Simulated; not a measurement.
# SrN6BSn, r2SCAN: a self-consistent calculation at fixed positions

Program: an electronic-structure code (development build), plane waves with its own PAW datasets. The cell is a crystal's, with a point defect. It was generated, and needn't be a real material.

## Input

Lengths are in Å, energies in eV and positions fractional. Keys for the starting density, mixing and convergence are left out.

```yaml
crystal:
  lattice:
    - [2.429581, 4.243252, 0.000863]
    - [-2.429511, 4.243212, 0.009547]
    - [-2.439358, 1.421186, 5.571743]
  atoms:
    - { symbol: Sr, position: [0.995919, 0.02278, 0.03333] }
    - { symbol: "N", position: [0.471424, 0.192088, 0.751263] }
    - { symbol: "N", position: [0.303646, 0.712517, 0.736878] }
    - { symbol: "N", position: [0.947901, 0.601675, 0.727405] }
    - { symbol: "N", position: [0.508605, 0.805178, 0.257361] }
    - { symbol: "N", position: [0.670695, 0.288593, 0.268347] }
    - { symbol: "N", position: [0.037295, 0.450979, 0.242472] }
    - { symbol: B, position: [0.220718, 0.508092, 0.780191] }
    - { symbol: Sn, position: [0.491238, 0.993835, 0.496682] }
kpoints:
  mp_grid: { grid: [5, 5, 3], shift: [0.0, 0.5, 0.0] }
magnetization:
  spin_polarized: false
scf:
  occupations: { method: gaussian, width: 0.0956 }
  lower_state_search: "off"
hamiltonian:
  pseudopotentials: { kind: paw }
  xc: r2scan
basis:
  ecutwfc: 500
```

## Result

- Free energy: -12044.3585 eV per cell, -1338.2621 eV per atom (its zero depends on the PAW datasets)
- Energy extrapolated to zero smearing: -12044.3395 eV per cell
- Valence electrons: 57
- k-points at the start of the run: 38
- Spin: not polarised

Electrons near each atom are the smooth valence density's integral over a sphere (radii in Å: Sr 1.40, N 1.02, B 1.15, Sn 1.40). The spheres may overlap, only waves up to 11 Å⁻¹ are summed, and the values aren't ionic charges.

| Atom | Electrons |
|---|---|
| Sr 1 | 8.18 |
| N 2 | 4.77 |
| N 3 | 5.16 |
| N 4 | 5.28 |
| N 5 | 4.52 |
| N 6 | 4.44 |
| N 7 | 4.42 |
| B 8 | 6.30 |
| Sn 9 | 12.73 |

Long-wave Fourier components of the smooth valence density, as its integral over the cell times exp(-iG·r), in electrons:

| h k l | d, Å | Re | Im |
|---|---|---|---|
| 0 0 1 | 5.566 | -5.00 | 0.53 |
| 1 1 0 | 4.110 | -7.62 | 1.51 |
| 0 1 1 | 4.093 | -8.01 | -4.40 |
| 1 0 0 | 4.087 | -6.85 | -2.65 |
| 1 1 1 | 3.786 | 5.89 | -1.05 |
| 1 0 -1 | 3.767 | 7.87 | 0.27 |
| 0 1 0 | 3.757 | 7.54 | 0.94 |
| 0 1 2 | 2.973 | 19.6 | -2.29 |
| 1 1 -1 | 2.972 | 19.5 | 1.50 |
| 1 0 1 | 2.964 | 18.8 | 0.02 |
| 0 0 2 | 2.783 | -7.90 | -1.75 |
| 1 1 2 | 2.627 | -1.14 | -4.04 |
| 1 0 -2 | 2.620 | -0.83 | 4.64 |
| 0 1 -1 | 2.612 | -0.19 | 0.68 |

This state isn't known to be the ground state.
